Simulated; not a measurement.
# Gd2Zn6Ge3, r2SCAN: a self-consistent calculation at fixed positions

Program: an electronic-structure code (development build), plane waves with its own PAW datasets. The cell matches entry 1533566 of the Crystallography Open Database, at 0.961 times its volume per atom.

## Input

Lengths are in Å, energies in eV and positions fractional. Keys for the starting density, mixing and convergence are left out.

```yaml
crystal:
  lattice:
    - [7.49491377, 0.0, 0.0]
    - [-3.74745689, 6.49078542, 0.0]
    - [0.0, 0.0, 3.9769756]
  atoms:
    - { symbol: Gd, position: [0.3333, 0.6667, 0.0] }
    - { symbol: Gd, position: [0.6667, 0.3333, 0.0] }
    - { symbol: Zn, position: [0.7128, 0.0, 0.5] }
    - { symbol: Zn, position: [0.2872, 0.2872, 0.5] }
    - { symbol: Zn, position: [0.0, 0.7128, 0.5] }
    - { symbol: Ge, position: [0.3871, 0.0, 0.5] }
    - { symbol: Ge, position: [0.6129, 0.6129, 0.5] }
    - { symbol: Ge, position: [0.0, 0.3871, 0.5] }
    - { symbol: Zn, position: [0.1916, 0.0, 0.0] }
    - { symbol: Zn, position: [0.8084, 0.8084, 0.0] }
    - { symbol: Zn, position: [0.0, 0.1916, 0.0] }
kpoints:
  mp_grid: { grid: [3, 3, 5], shift: [0.0, 0.0, 0.0] }
magnetization:
  spin_polarized: false
scf:
  occupations: { method: fermi_dirac }
  lower_state_search: standard
hamiltonian:
  pseudopotentials: { kind: paw }
  xc: r2scan
basis:
  ecutwfc: 500
```

## Result

- Free energy: -51544.1628 eV per cell, -4685.8330 eV per atom (its zero depends on the PAW datasets)
- Energy extrapolated to zero smearing: -51544.0151 eV per cell
- Valence electrons: 150
- k-points at the start of the run: 23 (the crystal's symmetry wasn't imposed)
- Spin: not polarised

Electrons near each atom are the smooth valence density's integral over a sphere (radii in Å: Gd 1.40, Zn 1.40, Ge 1.40). The spheres may overlap, only waves up to 11 Å⁻¹ are summed, and the values aren't ionic charges.

| Atom | Electrons |
|---|---|
| Gd 1 | 15.86 |
| Gd 2 | 15.86 |
| Zn 3 | 11.41 |
| Zn 4 | 11.41 |
| Zn 5 | 11.41 |
| Ge 6 | 13.24 |
| Ge 7 | 13.24 |
| Ge 8 | 13.24 |
| Zn 9 | 11.56 |
| Zn 10 | 11.56 |
| Zn 11 | 11.56 |

Long-wave Fourier components of the smooth valence density, as its integral over the cell times exp(-iG·r), in electrons:

| h k l | d, Å | Re | Im |
|---|---|---|---|
| 1 -1 0 | 6.491 | 2.46 | 0.00 |
| 1 0 0 | 6.491 | 2.48 | 0.00 |
| 0 1 0 | 6.491 | 2.48 | 0.00 |
| 0 0 1 | 3.977 | -7.72 | 0.00 |
| 2 -1 0 | 3.748 | -3.08 | 13.7 |
| 1 -2 0 | 3.748 | -3.08 | -13.7 |
| 1 1 0 | 3.748 | -3.08 | -13.7 |
| 1 -1 1 | 3.391 | 4.52 | 0.00 |
| 1 -1 -1 | 3.391 | 4.52 | 0.00 |
| 1 0 1 | 3.391 | 4.53 | 0.00 |
| 1 0 -1 | 3.391 | 4.53 | 0.00 |
| 0 1 1 | 3.391 | 4.53 | 0.00 |
| 0 1 -1 | 3.391 | 4.53 | 0.00 |
| 2 -2 0 | 3.245 | -9.14 | 0.00 |

This state isn't known to be the ground state.
